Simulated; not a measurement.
# O6Ag2Au2, PBE: a self-consistent calculation at fixed positions

Program: an electronic-structure code (development build), plane waves with its own PAW datasets. The cell is a known structure type with other elements put in, then strained and with its atoms displaced. It was generated, and needn't be a real material.

## Input

Lengths are in Å, energies in eV and positions fractional. Keys for the starting density, mixing and convergence are left out.

```yaml
crystal:
  lattice:
    - [5.350392, 0.005904, 0.005739]
    - [-2.670083, 4.600803, -0.023836]
    - [0.002057, -3.092225, 5.091482]
  atoms:
    - { symbol: O, position: [0.55587, 0.47333, 0.779469] }
    - { symbol: O, position: [0.313078, 0.815797, 0.785546] }
    - { symbol: O, position: [0.956471, 0.214525, 0.799385] }
    - { symbol: O, position: [0.564203, 0.598018, 0.267874] }
    - { symbol: O, position: [0.63907, 0.039722, 0.16012] }
    - { symbol: O, position: [0.981605, 0.724846, 0.180945] }
    - { symbol: Ag, position: [0.337583, 0.6712, 0.036569] }
    - { symbol: Ag, position: [0.644864, 0.311114, 0.933485] }
    - { symbol: Au, position: [0.172738, 0.291743, 0.437777] }
    - { symbol: Au, position: [0.880808, 0.766069, 0.585711] }
kpoints:
  mp_grid: { grid: [4, 5, 4], shift: [0.5, 0.0, 0.5] }
magnetization:
  spin_polarized: false
scf:
  occupations: { method: fermi_dirac }
  lower_state_search: "off"
hamiltonian:
  pseudopotentials: { kind: paw }
  xc: pbe
basis:
  ecutwfc: 420
```

## Result

- Free energy: -44859.7277 eV per cell, -4485.9728 eV per atom (its zero depends on the PAW datasets)
- Energy extrapolated to zero smearing: -44859.6299 eV per cell
- Valence electrons: 112
- k-points at the start of the run: 40
- Spin: not polarised

Electrons near each atom are the smooth valence density's integral over a sphere (radii in Å: O 0.95, Ag 1.40, Au 1.40). The spheres may overlap, only waves up to 11 Å⁻¹ are summed, and the values aren't ionic charges.

| Atom | Electrons |
|---|---|
| O 1 | 5.74 |
| O 2 | 5.58 |
| O 3 | 5.69 |
| O 4 | 5.56 |
| O 5 | 5.88 |
| O 6 | 5.61 |
| Ag 7 | 19.60 |
| Ag 8 | 19.35 |
| Au 9 | 17.59 |
| Au 10 | 17.89 |

Long-wave Fourier components of the smooth valence density, as its integral over the cell times exp(-iG·r), in electrons:

| h k l | d, Å | Re | Im |
|---|---|---|---|
| 0 0 1 | 5.077 | 10.6 | 5.79 |
| 1 0 0 | 4.427 | -4.38 | 1.03 |
| 0 1 -1 | 4.418 | -10.6 | 0.94 |
| 1 -1 0 | 4.415 | 6.43 | 1.84 |
| 1 -1 1 | 3.962 | -22.5 | -1.65 |
| 1 0 -1 | 3.961 | -19.5 | 1.81 |
| 0 1 0 | 3.924 | -16.3 | 5.09 |
| 0 1 -2 | 2.947 | -39.9 | 3.62 |
| 1 0 1 | 2.937 | -32.2 | 4.39 |
| 1 -1 -1 | 2.930 | -40.1 | 1.92 |
| 2 -1 0 | 2.675 | 37.1 | 1.48 |
| 1 1 -1 | 2.665 | 32.4 | -11.9 |
| 1 -2 1 | 2.660 | 28.6 | 7.09 |
| 1 -1 2 | 2.551 | -3.53 | 3.45 |

This state isn't known to be the ground state.
